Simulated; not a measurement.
# Y2, PBE: a self-consistent calculation at fixed positions

Program: an electronic-structure code (development build), plane waves with its own PAW datasets. The cell is a known structure type with other elements put in, at an estimated volume. It was generated, and needn't be a real material.

## Input

Lengths are in Å, energies in eV and positions fractional. Keys for the starting density, mixing and convergence are left out.

```yaml
crystal:
  lattice:
    - [2.999547, 0.0, 0.0]
    - [1.499774, -3.08351, 0.0]
    - [0.0, 0.0, -5.200405]
  atoms:
    - { symbol: "Y", position: [0.105, 0.79, 0.75] }
    - { symbol: "Y", position: [0.895, 0.21, 0.25] }
kpoints:
  mp_grid: { grid: [7, 6, 4], shift: [0.0, 0.0, 0.0] }
magnetization:
  spin_polarized: false
scf:
  occupations: { method: fermi_dirac }
  lower_state_search: "off"
hamiltonian:
  pseudopotentials: { kind: paw }
  xc: pbe
basis:
  ecutwfc: 420
```

## Result

- Free energy: -7696.2670 eV per cell, -3848.1335 eV per atom (its zero depends on the PAW datasets)
- Energy extrapolated to zero smearing: -7696.2258 eV per cell
- Valence electrons: 22
- k-points at the start of the run: 66
- Spin: not polarised

Electrons near each atom are the smooth valence density's integral over a sphere (radii in Å: Y 1.40). The spheres may overlap, only waves up to 11 Å⁻¹ are summed, and the values aren't ionic charges.

| Atom | Electrons |
|---|---|
| Y 1 | 9.19 |
| Y 2 | 9.19 |

Long-wave Fourier components of the smooth valence density, as its integral over the cell times exp(-iG·r), in electrons:

| h k l | d, Å | Re | Im |
|---|---|---|---|
| 0 1 0 | 3.083 | 2.64 | 0.00 |
| 1 0 0 | 2.697 | 7.23 | 0.00 |
| 1 1 0 | 2.697 | 7.23 | 0.00 |
| 0 1 1 | 2.652 | -8.66 | 0.00 |
| 0 1 -1 | 2.652 | 8.66 | 0.00 |
| 0 0 2 | 2.600 | -8.72 | 0.00 |
| 1 0 1 | 2.394 | 4.78 | 0.00 |
| 1 0 -1 | 2.394 | -4.78 | 0.00 |
| 1 1 1 | 2.394 | -4.78 | 0.00 |
| 1 1 -1 | 2.394 | 4.78 | 0.00 |
| 0 1 2 | 1.988 | -1.40 | 0.00 |
| 0 1 -2 | 1.988 | -1.40 | 0.00 |
| 1 0 2 | 1.872 | -3.97 | 0.00 |
| 1 0 -2 | 1.872 | -3.97 | 0.00 |

This state isn't known to be the ground state.
